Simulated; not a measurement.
# Os2B4, PBE0: a self-consistent calculation at fixed positions

Program: an electronic-structure code (development build), plane waves with its own PAW datasets. The cell matches entry 1510804 of the Crystallography Open Database, at 1.046 times its volume per atom.

## Input

Lengths are in Å, energies in eV and positions fractional. Keys for the starting density, mixing and convergence are left out.

```yaml
crystal:
  lattice:
    - [4.755458, 0.0, 0.0]
    - [0.0, 2.915815, 0.0]
    - [0.0, 0.0, 4.138183]
  atoms:
    - { symbol: Os, position: [0.0, 0.0, 0.1535] }
    - { symbol: Os, position: [0.5, 0.5, 0.8465] }
    - { symbol: B, position: [0.808, 0.0, 0.632] }
    - { symbol: B, position: [0.192, 0.0, 0.632] }
    - { symbol: B, position: [0.308, 0.5, 0.368] }
    - { symbol: B, position: [0.692, 0.5, 0.368] }
kpoints:
  mp_grid: { grid: [3, 4, 3], shift: [0, 0, 0] }
magnetization:
  spin_polarized: false
scf:
  occupations: { method: fermi_dirac, width: 0.0183 }
hamiltonian:
  pseudopotentials: { kind: paw }
  xc: pbe0
basis:
  ecutwfc: 420
```

## Result

The hybrid ran on the mesh above. Its free energy and density were then corrected to a 4×6×4 mesh, by adding the change that a PBE run showed between the two meshes.

- Free energy: -23392.1286 eV per cell, -3898.6881 eV per atom (its zero depends on the PAW datasets)
- Valence electrons: 44
- k-points at the start of the run: 12
- Spin: not polarised

Electrons near each atom are the smooth valence density's integral over a sphere (radii in Å: Os 1.40, B 1.15). The spheres may overlap, only waves up to 11 Å⁻¹ are summed, and the values aren't ionic charges.

| Atom | Electrons |
|---|---|
| Os 1 | 15.26 |
| Os 2 | 15.26 |
| B 3 | 3.28 |
| B 4 | 3.28 |
| B 5 | 3.28 |
| B 6 | 3.28 |

Long-wave Fourier components of the smooth valence density, as its integral over the cell times exp(-iG·r), in electrons:

| h k l | d, Å | Re | Im |
|---|---|---|---|
| 0 0 1 | 4.138 | 7.94 | 0.00 |
| 1 0 1 | 3.122 | 0.00 | -14.0 |
| 1 0 -1 | 3.122 | 0.00 | 14.0 |
| 1 1 0 | 2.486 | 15.8 | 0.00 |
| 1 -1 0 | 2.486 | 15.8 | 0.00 |
| 0 1 1 | 2.384 | 0.00 | -8.72 |
| 0 1 -1 | 2.384 | 0.00 | 8.72 |
| 2 0 0 | 2.378 | 11.0 | 0.00 |
| 1 1 1 | 2.131 | 5.75 | 0.00 |
| 1 1 -1 | 2.131 | 5.75 | 0.00 |
| 1 -1 1 | 2.131 | 5.75 | 0.00 |
| 1 -1 -1 | 2.131 | 5.75 | 0.00 |
| 0 0 2 | 2.069 | -4.25 | 0.00 |
| 2 0 1 | 2.062 | 7.15 | 0.00 |

This state isn't known to be the ground state.
